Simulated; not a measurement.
# Nd2Ba2Fe4O10, r2SCAN: a self-consistent calculation at fixed positions

Program: an electronic-structure code (development build), plane waves with its own PAW datasets. The cell is a slab in vacuum. It was generated, and needn't be a real material.

## Input

Lengths are in Å, energies in eV and positions fractional. Keys for the starting density, mixing and convergence are left out.

```yaml
crystal:
  lattice:
    - [4.090485, 0.0, 0.0]
    - [-0.152566, 3.967186, 0.0]
    - [0.0, 0.0, 30.72196324]
  atoms:
    - { symbol: Nd, position: [0.058606, 0.043515, 0.40779033], spin: 3.0 }
    - { symbol: Nd, position: [0.130218, 0.020325, 0.6682195], spin: -3.0 }
    - { symbol: Ba, position: [0.012721, 0.971114, 0.28257666], spin: 0.0 }
    - { symbol: Ba, position: [0.053687, 0.080705, 0.53905284], spin: 0.0 }
    - { symbol: Fe, position: [0.559502, 0.506216, 0.34805713], spin: 4.0 }
    - { symbol: Fe, position: [0.641171, 0.558157, 0.60376229], spin: -4.0 }
    - { symbol: Fe, position: [0.574906, 0.502378, 0.47313633], spin: 4.0 }
    - { symbol: Fe, position: [0.695001, 0.564454, 0.72332497], spin: -4.0 }
    - { symbol: O, position: [0.524058, 0.522244, 0.27667503], spin: 0.0 }
    - { symbol: O, position: [0.611938, 0.48987, 0.53742486], spin: 0.0 }
    - { symbol: O, position: [0.535754, 0.003234, 0.35941878], spin: 0.0 }
    - { symbol: O, position: [0.608782, 0.020854, 0.61479611], spin: 0.0 }
    - { symbol: O, position: [0.546254, 0.995457, 0.46072119], spin: 0.0 }
    - { symbol: O, position: [0.649886, 0.034439, 0.71952237], spin: 0.0 }
    - { symbol: O, position: [0.059128, 0.495466, 0.36444833], spin: 0.0 }
    - { symbol: O, position: [0.11856, 0.550545, 0.6133217], spin: 0.0 }
    - { symbol: O, position: [0.066133, 0.564017, 0.45801903], spin: 0.0 }
    - { symbol: O, position: [0.18357, 0.537145, 0.71801056], spin: 0.0 }
kpoints:
  mp_grid: { grid: [5, 5, 1], shift: [0.5, 0.0, 0.0] }
magnetization:
  spin_polarized: true
scf:
  occupations: { method: gaussian, width: 0.0173 }
hamiltonian:
  pseudopotentials: { kind: paw }
  xc: r2scan
efield:
  axis: 3
  dipole_correction: true
basis:
  ecutwfc: 500
```

## Result

- Free energy: -50263.9916 eV per cell, -2792.4440 eV per atom (its zero depends on the PAW datasets)
- Energy extrapolated to zero smearing: -50263.9909 eV per cell
- Valence electrons: 172
- k-points at the start of the run: 13
- Spin: collinear
- Total spin moment of the cell: about 0.6 μB

Electrons near each atom are the smooth valence density's integral over a sphere (radii in Å: Nd 1.40, Ba 1.40, Fe 1.40, O 0.95). The spheres may overlap, only waves up to 11 Å⁻¹ are summed, and the values aren't ionic charges. The spin moments are the program's own, from other spheres that don't overlap.

| Atom | Electrons | Spin moment, μB |
|---|---|---|
| Nd 1 | 11.50 | 2.87 |
| Nd 2 | 11.39 | -2.94 |
| Ba 3 | 7.34 | 0.00 |
| Ba 4 | 7.39 | 0.00 |
| Fe 5 | 15.44 | 3.60 |
| Fe 6 | 15.70 | -3.52 |
| Fe 7 | 15.53 | 3.69 |
| Fe 8 | 15.51 | -3.22 |
| O 9 | 5.57 | 0.13 |
| O 10 | 5.70 | 0.05 |
| O 11 | 5.71 | 0.20 |
| O 12 | 5.71 | -0.21 |
| O 13 | 5.68 | 0.23 |
| O 14 | 5.67 | -0.14 |
| O 15 | 5.72 | 0.17 |
| O 16 | 5.68 | -0.19 |
| O 17 | 5.67 | 0.21 |
| O 18 | 5.65 | -0.10 |

Long-wave Fourier components of the smooth valence density, as the integral over the cell of the density times exp(-iG·r), in electrons:

| h k l | d, Å | Re | Im |
|---|---|---|---|
| 0 0 1 | 30.722 | -108 | 9.86 |
| 0 0 2 | 15.361 | -4.26 | 0.38 |
| 0 0 3 | 10.241 | 41.1 | -15.8 |
| 0 0 4 | 7.681 | -4.66 | 11.2 |
| 0 0 5 | 6.144 | -15.7 | 5.04 |
| 0 0 6 | 5.120 | -4.55 | -1.33 |
| 0 0 7 | 4.389 | 9.79 | -26.3 |
| 1 0 0 | 4.088 | -22.2 | 22.8 |
| 1 0 1 | 4.052 | 5.61 | -9.89 |
| 1 0 -1 | 4.052 | 24.1 | -15.6 |
| 0 1 0 | 3.967 | -32.3 | 8.61 |
| 1 0 2 | 3.950 | 3.36 | -4.90 |
| 1 0 -2 | 3.950 | -8.34 | 1.44 |
| 0 1 1 | 3.934 | 14.6 | -5.67 |

A later search on this cell and these settings reached a state 5.7 meV per atom lower, so the state above isn't the ground state. An open f shell has many self-consistent states, and a run often ends in a higher one.
